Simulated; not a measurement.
# P2Pu2, r2SCAN +U: a self-consistent calculation at fixed positions

Program: an electronic-structure code (development build), plane waves with its own PAW datasets. The cell matches entry 1537739 of the Crystallography Open Database, at 1.017 times its volume per atom.

## Input

Lengths are in Å, energies in eV and positions fractional. Keys for the starting density, mixing and convergence are left out.

```yaml
crystal:
  lattice:
    - [2.84806186, 5.69612372, 2.84806186]
    - [2.84806186, 0.0, 2.84806186]
    - [-2.84806186, 0.0, 2.84806186]
  atoms:
    - { symbol: P, position: [0.0, 0.5, 0.5] }
    - { symbol: P, position: [0.5, 0.5, 0.0] }
    - { symbol: Pu, position: [0.0, 0.0, 0.0], spin: 5.0 }
    - { symbol: Pu, position: [0.5, 0.0, 0.5], spin: 5.0 }
kpoints:
  mp_grid: { grid: [3, 6, 5], shift: [0.0, 0.0, 0.5] }
magnetization:
  spin_polarized: true
scf:
  occupations: { method: methfessel_paxton, width: 0.2123 }
hamiltonian:
  pseudopotentials: { kind: paw }
  xc: r2scan
  hubbard:
    projectors: all-electron-ortho-atomic
    sites: [{ species: Pu, l: f, u_eff: 4.83 }]
basis:
  ecutwfc: 500
```

## Result

- Free energy: -31679.8718 eV per cell, -7919.9680 eV per atom (its zero depends on the PAW datasets)
- Energy extrapolated to zero smearing: -31679.8719 eV per cell
- Valence electrons: 42
- k-points at the start of the run: 46 (the crystal's symmetry wasn't imposed)
- Spin: collinear
- Total spin moment of the cell: about 9.9 μB

Electrons near each atom are the smooth valence density's integral over a sphere (radii in Å: P 1.39, Pu 1.40). The spheres may overlap, only waves up to 11 Å⁻¹ are summed, and the values aren't ionic charges. The spin moments are the program's own, from other spheres that don't overlap.

| Atom | Electrons | Spin moment, μB |
|---|---|---|
| P 1 | 4.77 | -0.16 |
| P 2 | 4.77 | -0.16 |
| Pu 3 | 13.22 | 4.73 |
| Pu 4 | 13.22 | 4.73 |

Long-wave Fourier components of the smooth valence density, as the integral over the cell of the density times exp(-iG·r), in electrons:

| h k l | d, Å | Re | Im |
|---|---|---|---|
| 0 1 0 | 3.289 | 12.0 | 0.00 |
| 1 0 1 | 3.289 | 12.1 | 0.00 |
| 1 0 -1 | 3.289 | 12.1 | 0.00 |
| 2 1 0 | 3.289 | 12.1 | 0.00 |
| 1 1 1 | 2.848 | 17.2 | 0.00 |
| 1 1 -1 | 2.848 | 17.2 | 0.00 |
| 2 0 0 | 2.848 | 17.1 | 0.00 |
| 0 0 2 | 2.014 | 7.73 | 0.00 |
| 1 -1 1 | 2.014 | 7.71 | 0.00 |
| 1 -1 -1 | 2.014 | 7.71 | 0.00 |
| 2 2 0 | 2.014 | 7.72 | 0.00 |
| 3 1 1 | 2.014 | 7.72 | 0.00 |
| 3 1 -1 | 2.014 | 7.72 | 0.00 |
| 0 1 2 | 1.717 | 4.65 | 0.00 |

This state isn't known to be the ground state. An open f shell has many self-consistent states, and a run often ends in a higher one.
